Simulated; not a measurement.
# K4Cd3F, HSE06: a self-consistent calculation at fixed positions

Program: an electronic-structure code (development build), plane waves with its own PAW datasets. The cell is a known structure type with other elements put in, at an estimated volume. It was generated, and needn't be a real material.

## Input

Lengths are in Å, energies in eV and positions fractional. Keys for the starting density, mixing and convergence are left out.

```yaml
crystal:
  lattice:
    - [6.491531, 0.0, 0.0]
    - [0.0, 6.491531, 0.0]
    - [0.0, 0.0, 6.491531]
  atoms:
    - { symbol: K, position: [0.0, 0.0, 0.0] }
    - { symbol: K, position: [0.5, 0.5, 0.0] }
    - { symbol: K, position: [0.5, 0.0, 0.5] }
    - { symbol: K, position: [0.0, 0.5, 0.5] }
    - { symbol: Cd, position: [0.0, 0.5, 0.0] }
    - { symbol: Cd, position: [0.0, 0.0, 0.5] }
    - { symbol: Cd, position: [0.5, 0.0, 0.0] }
    - { symbol: F, position: [0.5, 0.5, 0.5] }
kpoints:
  mp_grid: { grid: [2, 2, 2], shift: [0, 0, 0] }
magnetization:
  spin_polarized: false
scf:
  occupations: { method: fermi_dirac }
hamiltonian:
  pseudopotentials: { kind: paw }
  xc: hse06
basis:
  ecutwfc: 420
```

## Result

The hybrid ran on the mesh above. Its free energy and density were then corrected to a 3×3×3 mesh, by adding the change that a PBE run showed between the two meshes.

- Free energy: -31736.1448 eV per cell, -3967.0181 eV per atom (its zero depends on the PAW datasets)
- Valence electrons: 103
- k-points at the start of the run: 4
- Spin: not polarised

Electrons near each atom are the smooth valence density's integral over a sphere (radii in Å: K 1.40, Cd 1.40, F 0.96). The spheres may overlap, only waves up to 11 Å⁻¹ are summed, and the values aren't ionic charges.

| Atom | Electrons |
|---|---|
| K 1 | 7.91 |
| K 2 | 7.85 |
| K 3 | 7.85 |
| K 4 | 7.85 |
| Cd 5 | 18.71 |
| Cd 6 | 18.71 |
| Cd 7 | 18.71 |
| F 8 | 6.66 |

Long-wave Fourier components of the smooth valence density, as its integral over the cell times exp(-iG·r), in electrons:

| h k l | d, Å | Re | Im |
|---|---|---|---|
| 0 0 1 | 6.492 | 11.3 | 0.00 |
| 0 1 0 | 6.492 | 11.3 | 0.00 |
| 1 0 0 | 6.492 | 11.3 | 0.00 |
| 0 1 1 | 4.590 | -9.99 | 0.00 |
| 0 1 -1 | 4.590 | -9.99 | 0.00 |
| 1 0 1 | 4.590 | -9.99 | 0.00 |
| 1 0 -1 | 4.590 | -9.99 | 0.00 |
| 1 1 0 | 4.590 | -9.99 | 0.00 |
| 1 -1 0 | 4.590 | -9.99 | 0.00 |
| 1 1 1 | 3.748 | -28.3 | 0.00 |
| 1 1 -1 | 3.748 | -28.3 | 0.00 |
| 1 -1 1 | 3.748 | -28.3 | 0.00 |
| 1 -1 -1 | 3.748 | -28.3 | 0.00 |
| 0 0 2 | 3.246 | 69.8 | 0.00 |

This state isn't known to be the ground state.
